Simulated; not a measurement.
# LaSiAl2Ru2, a composed functional: a self-consistent calculation at fixed positions

Program: an electronic-structure code (development build), plane waves with its own PAW datasets. The cell is a known structure type with other elements put in, then strained and with its atoms displaced. It was generated, and needn't be a real material.

## Input

Lengths are in Å, energies in eV and positions fractional. Keys for the starting density, mixing and convergence are left out.

```yaml
crystal:
  lattice:
    - [4.491662, -0.097596, 0.017474]
    - [-0.097596, 4.371301, 0.028345]
    - [0.023495, 0.038112, 5.956419]
  atoms:
    - { symbol: La, position: [0.00722, 0.995579, 0.507536] }
    - { symbol: Si, position: [0.004506, 0.974496, 0.985432] }
    - { symbol: Al, position: [0.488258, 0.473929, 0.251304] }
    - { symbol: Al, position: [0.515461, 0.509368, 0.743542] }
    - { symbol: Ru, position: [0.006822, 0.52211, 0.011677] }
    - { symbol: Ru, position: [0.516096, 0.019986, 0.001352] }
kpoints:
  mp_grid: { grid: [3, 3, 2], shift: [0, 0, 0] }
magnetization:
  spin_polarized: false
scf:
  occupations: { method: methfessel_paxton, width: 0.0506 }
hamiltonian:
  pseudopotentials: { kind: paw }
  xc: { exchange: pbe, correlation: pbe, exx: { coeff: 0.448 } }
basis:
  ecutwfc: 420
```

## Result

The hybrid ran on the mesh above. Its free energy and density were then corrected to a 4×4×3 mesh, by adding the change that a PBE run showed between the two meshes.

- Free energy: -19735.5493 eV per cell, -3289.2582 eV per atom (its zero depends on the PAW datasets)
- Valence electrons: 53
- k-points at the start of the run: 10
- Spin: not polarised

Electrons near each atom are the smooth valence density's integral over a sphere (radii in Å: La 1.40, Si 1.40, Al 1.40, Ru 1.40). The spheres may overlap, only waves up to 11 Å⁻¹ are summed, and the values aren't ionic charges.

| Atom | Electrons |
|---|---|
| La 1 | 8.09 |
| Si 2 | 4.79 |
| Al 3 | 2.09 |
| Al 4 | 2.01 |
| Ru 5 | 15.56 |
| Ru 6 | 15.44 |

Long-wave Fourier components of the smooth valence density, as its integral over the cell times exp(-iG·r), in electrons:

| h k l | d, Å | Re | Im |
|---|---|---|---|
| 0 0 1 | 5.956 | 22.6 | -0.51 |
| 1 0 0 | 4.488 | 6.05 | 0.42 |
| 0 1 0 | 4.368 | 5.84 | 0.59 |
| 1 0 1 | 3.599 | -3.63 | 0.52 |
| 1 0 -1 | 3.570 | -3.25 | 1.18 |
| 0 1 1 | 3.545 | -3.50 | 1.40 |
| 0 1 -1 | 3.500 | -3.21 | -0.80 |
| 1 -1 0 | 3.202 | -13.9 | -1.96 |
| 1 1 0 | 3.063 | -13.3 | 4.28 |
| 0 0 2 | 2.978 | 22.8 | -1.76 |
| 1 -1 -1 | 2.824 | -20.8 | -2.08 |
| 1 -1 1 | 2.816 | -20.8 | -0.12 |
| 1 1 1 | 2.741 | -19.6 | 4.80 |
| 1 1 -1 | 2.708 | -19.8 | 2.89 |

This state isn't known to be the ground state.
